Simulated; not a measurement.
# Pb, PBEsol: a self-consistent calculation at fixed positions

Program: an electronic-structure code (development build), plane waves with its own PAW datasets. The cell is a known structure type with other elements put in, at an estimated volume. It was generated, and needn't be a real material.

## Input

Lengths are in Å, energies in eV and positions fractional. Keys for the starting density, mixing and convergence are left out.

```yaml
crystal:
  lattice:
    - [-2.114883, 2.114883, 1.744711]
    - [2.114883, -2.114883, 1.744711]
    - [2.114883, 2.114883, -1.744711]
  atoms:
    - { symbol: Pb, position: [0.0, 0.0, 0.0] }
kpoints:
  mp_grid: { grid: [7, 7, 6], shift: [0.5, 0.5, 0.5] }
magnetization:
  spin_polarized: false
scf:
  occupations: { method: methfessel_paxton, width: 0.1752 }
  lower_state_search: "off"
hamiltonian:
  pseudopotentials: { kind: paw }
  xc: pbesol
basis:
  ecutwfc: 420
```

## Result

- Free energy: -11754.8966 eV per cell, -11754.8966 eV per atom (its zero depends on the PAW datasets)
- Energy extrapolated to zero smearing: -11754.8965 eV per cell
- Valence electrons: 14
- k-points at the start of the run: 84
- Spin: not polarised

Electrons near each atom are the smooth valence density's integral over a sphere (radii in Å: Pb 1.40). The spheres may overlap, only waves up to 11 Å⁻¹ are summed, and the values aren't ionic charges.

| Atom | Electrons |
|---|---|
| Pb 1 | 11.95 |

Long-wave Fourier components of the smooth valence density, as its integral over the cell times exp(-iG·r), in electrons:

| h k l | d, Å | Re | Im |
|---|---|---|---|
| 0 0 1 | 2.991 | 7.41 | 0.00 |
| 1 -1 0 | 2.991 | 7.40 | 0.00 |
| 0 1 0 | 2.692 | 6.59 | 0.00 |
| 0 1 -1 | 2.692 | 6.58 | 0.00 |
| 1 0 0 | 2.692 | 6.59 | 0.00 |
| 1 0 -1 | 2.692 | 6.58 | 0.00 |
| 1 -1 1 | 2.115 | 4.68 | 0.00 |
| 1 -1 -1 | 2.115 | 4.68 | 0.00 |
| 1 1 -1 | 1.745 | 3.26 | 0.00 |
| 2 -1 0 | 1.663 | 2.93 | 0.00 |
| 2 -1 -1 | 1.663 | 2.93 | 0.00 |
| 0 1 1 | 1.663 | 2.93 | 0.00 |
| 0 1 -2 | 1.663 | 2.93 | 0.00 |
| 1 0 1 | 1.663 | 2.93 | 0.00 |

This state isn't known to be the ground state.
